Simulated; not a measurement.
# Sn2Ni2, a composed functional: a self-consistent calculation at fixed positions

Program: an electronic-structure code (development build), plane waves with its own PAW datasets. The cell is a crystal's, with a point defect. It was generated, and needn't be a real material.

## Input

Lengths are in Å, energies in eV and positions fractional. Keys for the starting density, mixing and convergence are left out.

```yaml
crystal:
  lattice:
    - [-0.064531, 4.42949, 0.048574]
    - [4.512312, -0.064531, 0.030379]
    - [2.18917, 2.126963, -5.111106]
  atoms:
    - { symbol: Sn, position: [0.37718, 0.383244, 0.26797] }
    - { symbol: Sn, position: [0.634261, 0.65461, 0.73678] }
    - { symbol: Ni, position: [0.781294, 0.304409, 0.485184] }
    - { symbol: Ni, position: [0.242429, 0.769808, 0.488602] }
kpoints:
  mp_grid: { grid: [3, 3, 2], shift: [0, 0, 0] }
magnetization:
  spin_polarized: false
scf:
  occupations: { method: fermi_dirac, width: 0.0336 }
hamiltonian:
  pseudopotentials: { kind: paw }
  xc:
    exchange: pbe
    correlation: pbe
    exx: { coeff: 0.304, omega: 0.105 }
basis:
  ecutwfc: 420
```

## Result

The hybrid ran on the mesh above. Its free energy and density were then corrected to a 5×4×4 mesh, by adding the change that a PBE run showed between the two meshes.

- Free energy: -23731.4535 eV per cell, -5932.8634 eV per atom (its zero depends on the PAW datasets)
- Valence electrons: 64
- k-points at the start of the run: 10
- Spin: not polarised

Electrons near each atom are the smooth valence density's integral over a sphere (radii in Å: Sn 1.40, Ni 1.38). The spheres may overlap, only waves up to 11 Å⁻¹ are summed, and the values aren't ionic charges.

| Atom | Electrons |
|---|---|
| Sn 1 | 12.38 |
| Sn 2 | 12.30 |
| Ni 3 | 17.64 |
| Ni 4 | 17.62 |

Long-wave Fourier components of the smooth valence density, as the integral over the cell of the density times exp(-iG·r), in electrons:

| h k l | d, Å | Re | Im |
|---|---|---|---|
| 0 0 1 | 5.149 | -34.7 | -2.65 |
| 0 1 0 | 4.153 | -16.5 | 2.36 |
| 0 1 1 | 4.111 | -10.7 | 1.39 |
| 1 0 0 | 4.100 | -10.2 | 0.22 |
| 1 0 1 | 4.035 | -16.4 | 0.64 |
| 1 -1 0 | 3.207 | -10.7 | -3.04 |
| 1 1 1 | 3.115 | -9.91 | 3.24 |
| 0 1 -1 | 2.750 | 15.1 | -2.24 |
| 1 0 -1 | 2.742 | 8.31 | 0.29 |
| 1 -1 -1 | 2.729 | 25.2 | 1.93 |
| 1 -1 1 | 2.715 | 23.2 | 6.07 |
| 0 1 2 | 2.713 | 9.37 | -1.57 |
| 1 1 0 | 2.695 | 22.8 | -7.44 |
| 1 0 2 | 2.684 | 14.6 | -0.55 |

This state isn't known to be the ground state. Spin polarisation was switched off, and a magnetic state may lie much lower.
